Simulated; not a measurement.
# Ba2B2O6Mg, a composed functional: a self-consistent calculation at fixed positions

Program: an electronic-structure code (development build), plane waves with its own PAW datasets. The cell is a slab in vacuum. It was generated, and needn't be a real material.

## Input

Lengths are in Å, energies in eV and positions fractional. Keys for the starting density, mixing and convergence are left out.

```yaml
crystal:
  lattice:
    - [5.410286, 0.0, 0.0]
    - [2.725429, 5.803573, 0.0]
    - [0.0, 0.0, 16.104275]
  atoms:
    - { symbol: Ba, position: [0.442624, 0.482443, 0.248212] }
    - { symbol: Ba, position: [0.08656, 0.214071, 0.115442] }
    - { symbol: B, position: [0.579798, 0.214076, 0.018545] }
    - { symbol: B, position: [0.326354, 0.719207, 0.066073] }
    - { symbol: O, position: [0.612712, 0.147258, 0.101098] }
    - { symbol: O, position: [0.38191, 0.023145, 0.255174] }
    - { symbol: O, position: [0.931319, 0.038962, 0.256989] }
    - { symbol: O, position: [0.88486, 0.554251, 0.263657] }
    - { symbol: O, position: [0.573033, 0.688656, 0.110264] }
    - { symbol: O, position: [0.098912, 0.701713, 0.106657] }
    - { symbol: Mg, position: [0.74877, 0.861684, 0.178877] }
kpoints:
  mp_grid: { grid: [4, 3, 1], shift: [0.0, 0.5, 0.0] }
magnetization:
  spin_polarized: false
scf:
  occupations: { method: fermi_dirac }
  lower_state_search: "off"
hamiltonian:
  pseudopotentials: { kind: paw }
  xc: { exchange: { rpw86: 0.71, rpbe: 0.29 }, correlation: lda }
basis:
  ecutwfc: 420
```

## Result

- Free energy: -17862.6056 eV per cell, -1623.8732 eV per atom (its zero depends on the PAW datasets)
- Energy extrapolated to zero smearing: -17862.4887 eV per cell
- Valence electrons: 72
- k-points at the start of the run: 7
- Spin: not polarised

Electrons near each atom are the smooth valence density's integral over a sphere (radii in Å: Ba 1.40, B 1.15, O 0.95, Mg 1.40). The spheres may overlap, only waves up to 11 Å⁻¹ are summed, and the values aren't ionic charges.

| Atom | Electrons |
|---|---|
| Ba 1 | 7.33 |
| Ba 2 | 7.37 |
| B 3 | 3.15 |
| B 4 | 3.66 |
| O 5 | 5.84 |
| O 6 | 5.39 |
| O 7 | 5.38 |
| O 8 | 5.45 |
| O 9 | 5.75 |
| O 10 | 5.75 |
| Mg 11 | 9.36 |

Long-wave Fourier components of the smooth valence density, as the integral over the cell of the density times exp(-iG·r), in electrons:

| h k l | d, Å | Re | Im |
|---|---|---|---|
| 0 0 1 | 16.104 | 29.9 | -55.1 |
| 0 0 2 | 8.052 | -22.3 | -32.9 |
| 0 1 0 | 5.804 | 5.69 | 4.77 |
| 0 1 1 | 5.460 | 8.37 | -2.42 |
| 0 1 -1 | 5.460 | -1.93 | 6.73 |
| 0 0 3 | 5.368 | -13.7 | 1.98 |
| 1 1 0 | 4.910 | -3.09 | 4.76 |
| 1 0 0 | 4.897 | -2.76 | 7.35 |
| 0 1 2 | 4.708 | 3.49 | -8.18 |
| 0 1 -2 | 4.708 | -8.20 | 1.15 |
| 1 1 1 | 4.697 | 2.30 | 8.25 |
| 1 1 -1 | 4.697 | -2.53 | -0.07 |
| 1 0 1 | 4.685 | 3.55 | 3.00 |
| 1 0 -1 | 4.685 | -9.60 | 2.14 |

This state isn't known to be the ground state.
